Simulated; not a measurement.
# HCoCrCa, PBE with spin-orbit coupling: a self-consistent calculation at fixed positions

Program: an electronic-structure code (development build), plane waves with its own PAW datasets. The cell is a known structure type with other elements put in, at an estimated volume. It was generated, and needn't be a real material.

## Input

Lengths are in Å, energies in eV and positions fractional. Keys for the starting density, mixing and convergence are left out.

```yaml
crystal:
  lattice:
    - [1.952689, 3.382152, 0.0]
    - [-1.952689, 3.382152, 0.0]
    - [0.0, 0.0, 4.42432]
  atoms:
    - { symbol: H, position: [0.6667, 0.6666, 0.964] }
    - { symbol: Co, position: [0.3333, 0.3334, 0.4465], spin: 2.54, spin_axis: [0.0, 0.0, 1.0] }
    - { symbol: Cr, position: [0.6667, 0.6666, 0.6164], spin: 2.54, spin_axis: [0.47572, 0.0, 0.87959] }
    - { symbol: Ca, position: [0.0, 0.0, 0.0] }
kpoints:
  mp_grid: { grid: [5, 5, 4], shift: [0.0, 0.0, 0.5] }
magnetization:
  noncollinear: true
  spin_orbit: true
scf:
  occupations: { method: fermi_dirac, width: 0.035 }
hamiltonian:
  pseudopotentials: { kind: paw_fr }
  xc: pbe
basis:
  ecutwfc: 420
```

## Result

The moments were held by a constraint that the input above leaves out: spin_locking {"lock_directions": true}.

- Free energy: -10335.1533 eV per cell, -2583.7883 eV per atom (its zero depends on the PAW datasets)
- Energy extrapolated to zero smearing: -10335.1431 eV per cell
- Valence electrons: 42
- k-points at the start of the run: 100
- Spin: spinor wavefunctions
- Total spin moment of the cell: about (0.7, 0.0, 1.4) μB

Electrons near each atom are the smooth valence density's integral over a sphere (radii in Å: H 0.66, Co 1.39, Cr 1.40, Ca 1.40). The spheres may overlap, only waves up to 11 Å⁻¹ are summed, and the values aren't ionic charges. The spin moments are the program's own, under a smooth weight round each atom that overlaps its neighbours', so an atom can show some of a neighbour's spin and they needn't add up to the total.

| Atom | Electrons | Spin moment (x, y, z), μB |
|---|---|---|
| H 1 | 0.76 | 0.14, 0.00, 0.26 |
| Co 2 | 16.62 | 0.02, 0.00, 0.03 |
| Cr 3 | 13.58 | 0.64, 0.00, 1.18 |
| Ca 4 | 8.60 | 0.01, 0.00, 0.02 |

Long-wave Fourier components of the smooth valence density, as its integral over the cell times exp(-iG·r), in electrons:

| h k l | d, Å | Re | Im |
|---|---|---|---|
| 0 0 1 | 4.424 | -14.2 | 3.05 |
| 0 1 0 | 3.382 | -5.90 | -2.17 |
| 1 0 0 | 3.382 | -5.89 | -2.17 |
| 1 1 0 | 3.382 | -5.89 | 2.17 |
| 0 1 1 | 2.687 | 5.06 | 3.62 |
| 0 1 -1 | 2.687 | 22.0 | 5.74 |
| 1 0 1 | 2.687 | 5.05 | 3.62 |
| 1 0 -1 | 2.687 | 22.0 | 5.74 |
| 1 1 1 | 2.687 | 22.0 | -5.74 |
| 1 1 -1 | 2.687 | 5.05 | -3.62 |
| 0 0 2 | 2.212 | 13.6 | -0.56 |
| 1 -1 0 | 1.953 | 19.8 | 0.00 |
| 1 2 0 | 1.953 | 19.8 | 0.00 |
| 2 1 0 | 1.953 | 19.8 | 0.00 |
